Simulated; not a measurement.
# YPd3, r2SCAN0: a self-consistent calculation at fixed positions

Program: an electronic-structure code (development build), plane waves with its own PAW datasets. The cell matches entry 1523569 of the Crystallography Open Database, at 1.024 times its volume per atom.

## Input

Lengths are in Å, energies in eV and positions fractional. Keys for the starting density, mixing and convergence are left out.

```yaml
crystal:
  lattice:
    - [4.09393468, 0.0, 0.0]
    - [0.0, 4.09393468, 0.0]
    - [0.0, 0.0, 4.09393468]
  atoms:
    - { symbol: "Y", position: [0.0, 0.0, 0.0] }
    - { symbol: Pd, position: [0.0, 0.5, 0.5], spin: 1.0 }
    - { symbol: Pd, position: [0.5, 0.0, 0.5], spin: -1.0 }
    - { symbol: Pd, position: [0.5, 0.5, 0.0], spin: 1.0 }
kpoints:
  mp_grid: { grid: [3, 3, 3], shift: [0, 0, 0] }
magnetization:
  spin_polarized: true
scf:
  occupations: { method: fermi_dirac }
hamiltonian:
  pseudopotentials: { kind: paw }
  xc: r2scan0
basis:
  ecutwfc: 500
```

## Result

The hybrid ran on the mesh above. Its free energy and density were then corrected to a 5×5×5 mesh, by adding the change that an r2SCAN run showed between the two meshes.

- Free energy: -24816.9663 eV per cell, -6204.2416 eV per atom (its zero depends on the PAW datasets)
- Valence electrons: 65
- k-points at the start of the run: 6
- Spin: collinear
- Total spin moment of the cell: about 0.3 μB

Electrons near each atom are the smooth valence density's integral over a sphere (radii in Å: Y 1.40, Pd 1.40). The spheres may overlap, only waves up to 11 Å⁻¹ are summed, and the values aren't ionic charges. The spin moments are the program's own, from other spheres that don't overlap.

| Atom | Electrons | Spin moment, μB |
|---|---|---|
| Y 1 | 8.93 | 0.05 |
| Pd 2 | 17.43 | 0.03 |
| Pd 3 | 17.43 | 0.06 |
| Pd 4 | 17.43 | 0.03 |

Long-wave Fourier components of the smooth valence density, as its integral over the cell times exp(-iG·r), in electrons:

| h k l | d, Å | Re | Im |
|---|---|---|---|
| 0 0 1 | 4.094 | -7.21 | 0.00 |
| 0 1 0 | 4.094 | -7.25 | 0.00 |
| 1 0 0 | 4.094 | -7.21 | 0.00 |
| 0 1 1 | 2.895 | -6.41 | 0.00 |
| 0 1 -1 | 2.895 | -6.41 | 0.00 |
| 1 0 1 | 2.895 | -6.38 | 0.00 |
| 1 0 -1 | 2.895 | -6.38 | 0.00 |
| 1 1 0 | 2.895 | -6.41 | 0.00 |
| 1 -1 0 | 2.895 | -6.41 | 0.00 |
| 1 1 1 | 2.364 | 31.6 | 0.00 |
| 1 1 -1 | 2.364 | 31.6 | 0.00 |
| 1 -1 1 | 2.364 | 31.6 | 0.00 |
| 1 -1 -1 | 2.364 | 31.6 | 0.00 |
| 0 0 2 | 2.047 | 26.0 | 0.00 |

This state isn't known to be the ground state.
